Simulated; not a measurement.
# Ba2O6NaOs, B3LYP: a self-consistent calculation at fixed positions

Program: an electronic-structure code (development build), plane waves with its own PAW datasets. The cell is strained, with displaced atoms. It was generated, and needn't be a real material.

## Input

Lengths are in Å, energies in eV and positions fractional. Keys for the starting density, mixing and convergence are left out.

```yaml
crystal:
  lattice:
    - [-0.007333, 4.282813, 4.282493]
    - [4.200112, 0.053917, 4.221243]
    - [4.061288, 4.082738, 0.192742]
  atoms:
    - { symbol: Ba, position: [0.281436, 0.274113, 0.21331] }
    - { symbol: Ba, position: [0.747629, 0.743971, 0.713844] }
    - { symbol: O, position: [0.78246, 0.191947, 0.214515] }
    - { symbol: O, position: [0.208151, 0.758575, 0.219019] }
    - { symbol: O, position: [0.2169, 0.774842, 0.807799] }
    - { symbol: O, position: [0.765108, 0.259909, 0.811088] }
    - { symbol: O, position: [0.225763, 0.215378, 0.75935] }
    - { symbol: O, position: [0.741201, 0.778086, 0.23061] }
    - { symbol: Na, position: [0.470916, 0.50912, 0.516534] }
    - { symbol: Os, position: [0.001717, 0.003668, 0.969329] }
kpoints:
  mp_grid: { grid: [2, 2, 3], shift: [0, 0, 0] }
magnetization:
  spin_polarized: false
scf:
  occupations: { method: fermi_dirac }
hamiltonian:
  pseudopotentials: { kind: paw }
  xc: b3lyp
basis:
  ecutwfc: 420
```

## Result

The hybrid ran on the mesh above. Its free energy and density were then corrected to a 4×4×4 mesh, by adding the change that a BLYP run showed between the two meshes.

- Free energy: -28236.5972 eV per cell, -2823.6597 eV per atom (its zero depends on the PAW datasets)
- Valence electrons: 81
- k-points at the start of the run: 8
- Spin: not polarised

Electrons near each atom are the smooth valence density's integral over a sphere (radii in Å: Ba 1.40, O 0.95, Na 1.40, Os 1.40). The spheres may overlap, only waves up to 11 Å⁻¹ are summed, and the values aren't ionic charges.

| Atom | Electrons |
|---|---|
| Ba 1 | 7.38 |
| Ba 2 | 7.38 |
| O 3 | 5.85 |
| O 4 | 5.78 |
| O 5 | 6.02 |
| O 6 | 5.95 |
| O 7 | 5.82 |
| O 8 | 5.71 |
| Na 9 | 8.52 |
| Os 10 | 17.45 |

Long-wave Fourier components of the smooth valence density, as the integral over the cell of the density times exp(-iG·r), in electrons:

| h k l | d, Å | Re | Im |
|---|---|---|---|
| 1 0 0 | 4.890 | 7.94 | -1.09 |
| 1 1 1 | 4.879 | 17.2 | 1.86 |
| 0 1 0 | 4.796 | 8.10 | 0.66 |
| 0 0 1 | 4.586 | 11.2 | 2.26 |
| 1 1 0 | 4.148 | 18.6 | 2.24 |
| 1 0 1 | 4.148 | 19.3 | 1.94 |
| 0 1 1 | 4.131 | 19.5 | -2.45 |
| 2 1 1 | 3.028 | 14.9 | 0.46 |
| 1 -1 0 | 2.982 | 14.1 | 1.79 |
| 1 2 1 | 2.977 | 13.9 | -2.51 |
| 1 0 -1 | 2.879 | 12.6 | -1.45 |
| 1 1 2 | 2.875 | 15.5 | 7.22 |
| 0 1 -1 | 2.846 | 12.2 | -1.88 |
| 2 0 1 | 2.562 | -1.61 | -0.67 |

This state isn't known to be the ground state.
